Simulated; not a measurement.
# Fe3Ga, PBE: a self-consistent calculation at fixed positions

Program: an electronic-structure code (development build), plane waves with its own PAW datasets. The cell is disordered. It was generated, and needn't be a real material.

## Input

Lengths are in Å, energies in eV and positions fractional. Keys for the starting density, mixing and convergence are left out.

```yaml
crystal:
  lattice:
    - [3.891906, -0.43462, 0.484695]
    - [-0.080403, 3.936234, 0.299103]
    - [0.633228, -0.365713, 3.677856]
  atoms:
    - { symbol: Fe, position: [0.4432, 0.968458, 0.095974] }
    - { symbol: Fe, position: [0.433405, 0.565156, 0.593739] }
    - { symbol: Fe, position: [0.04626, 0.022781, 0.706109] }
    - { symbol: Ga, position: [0.995295, 0.425922, 0.199895] }
kpoints:
  mp_grid: { grid: [5, 5, 5], shift: [0.5, 0.0, 0.5] }
magnetization:
  spin_polarized: false
scf:
  occupations: { method: fermi_dirac }
  lower_state_search: "off"
hamiltonian:
  pseudopotentials: { kind: paw }
  xc: pbe
basis:
  ecutwfc: 420
```

## Result

- Free energy: -17222.2577 eV per cell, -4305.5644 eV per atom (its zero depends on the PAW datasets)
- Energy extrapolated to zero smearing: -17222.1207 eV per cell
- Valence electrons: 61
- k-points at the start of the run: 63
- Spin: not polarised

Electrons near each atom are the smooth valence density's integral over a sphere (radii in Å: Fe 1.40, Ga 1.40). The spheres may overlap, only waves up to 11 Å⁻¹ are summed, and the values aren't ionic charges.

| Atom | Electrons |
|---|---|
| Fe 1 | 15.82 |
| Fe 2 | 15.82 |
| Fe 3 | 15.88 |
| Ga 4 | 12.36 |

Long-wave Fourier components of the smooth valence density, as its integral over the cell times exp(-iG·r), in electrons:

| h k l | d, Å | Re | Im |
|---|---|---|---|
| 0 1 0 | 3.919 | 4.45 | 1.25 |
| 1 0 0 | 3.741 | -1.29 | -13.0 |
| 0 0 1 | 3.580 | -0.44 | 2.48 |
| 1 0 1 | 3.083 | 3.52 | 3.80 |
| 1 -1 0 | 2.881 | -0.49 | 8.59 |
| 0 1 1 | 2.656 | 8.14 | 3.44 |
| 0 1 -1 | 2.630 | 14.6 | -8.46 |
| 1 1 0 | 2.559 | 3.65 | -13.7 |
| 1 -1 1 | 2.535 | -19.5 | 20.2 |
| 1 1 1 | 2.325 | -21.6 | 20.4 |
| 1 0 -1 | 2.271 | -3.30 | -0.37 |
| 1 -1 -1 | 2.035 | -15.6 | -27.0 |
| 0 2 0 | 1.960 | 25.1 | 0.29 |
| 2 0 1 | 1.906 | 5.06 | 0.29 |

This state isn't known to be the ground state.
